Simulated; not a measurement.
# Ga3Ca2Al4, PBE: a self-consistent calculation at fixed positions

Program: an electronic-structure code (development build), plane waves with its own PAW datasets. The cell is a crystal's, with a point defect. It was generated, and needn't be a real material.

## Input

Lengths are in Å, energies in eV and positions fractional. Keys for the starting density, mixing and convergence are left out.

```yaml
crystal:
  lattice:
    - [0.17584, 8.212732, 0.043456]
    - [4.328227, 0.08792, 0.07614]
    - [2.11005, 2.06917, -5.250228]
  atoms:
    - { symbol: Ga, position: [0.18117, 0.395256, 0.240838] }
    - { symbol: Ga, position: [0.692488, 0.393072, 0.21472] }
    - { symbol: Ga, position: [0.314586, 0.597771, 0.767266] }
    - { symbol: Ca, position: [0.983117, 0.994934, 0.994894] }
    - { symbol: Ca, position: [0.497523, 0.969339, 0.020281] }
    - { symbol: Al, position: [0.382134, 0.268528, 0.488196] }
    - { symbol: Al, position: [0.880796, 0.262074, 0.506743] }
    - { symbol: Al, position: [0.128764, 0.763174, 0.49614] }
    - { symbol: Al, position: [0.628313, 0.749479, 0.497251] }
kpoints:
  mp_grid: { grid: [3, 5, 4], shift: [0.5, 0.5, 0.5] }
magnetization:
  spin_polarized: false
scf:
  occupations: { method: fermi_dirac }
  lower_state_search: "off"
hamiltonian:
  pseudopotentials: { kind: paw }
  xc: pbe
basis:
  ecutwfc: 420
```

## Result

- Free energy: -17134.6358 eV per cell, -1903.8484 eV per atom (its zero depends on the PAW datasets)
- Energy extrapolated to zero smearing: -17134.5808 eV per cell
- Valence electrons: 71
- k-points at the start of the run: 30
- Spin: not polarised

Electrons near each atom are the smooth valence density's integral over a sphere (radii in Å: Ga 1.40, Ca 1.40, Al 1.40). The spheres may overlap, only waves up to 11 Å⁻¹ are summed, and the values aren't ionic charges.

| Atom | Electrons |
|---|---|
| Ga 1 | 12.38 |
| Ga 2 | 12.20 |
| Ga 3 | 12.32 |
| Ca 4 | 8.44 |
| Ca 5 | 8.47 |
| Al 6 | 2.23 |
| Al 7 | 2.05 |
| Al 8 | 2.13 |
| Al 9 | 2.08 |

Long-wave Fourier components of the smooth valence density, as its integral over the cell times exp(-iG·r), in electrons:

| h k l | d, Å | Re | Im |
|---|---|---|---|
| 1 0 0 | 7.678 | -4.06 | -10.0 |
| 1 0 1 | 5.328 | 9.20 | -2.53 |
| 0 0 1 | 5.296 | 13.0 | -12.0 |
| 0 1 0 | 4.054 | -11.5 | -5.33 |
| 0 1 1 | 3.954 | -8.04 | 7.44 |
| 2 0 0 | 3.839 | -8.14 | -5.45 |
| 2 0 1 | 3.814 | -11.7 | 6.92 |
| 1 1 1 | 3.803 | -3.45 | 9.53 |
| 1 0 -1 | 3.780 | -10.2 | 4.77 |
| 1 -1 0 | 3.721 | -2.75 | 11.7 |
| 1 1 0 | 3.463 | 8.26 | 4.18 |
| 1 -1 -1 | 3.284 | 8.07 | 1.38 |
| 2 1 1 | 3.040 | 36.4 | 3.20 |
| 2 -1 0 | 2.917 | 35.5 | 0.63 |

This state isn't known to be the ground state.
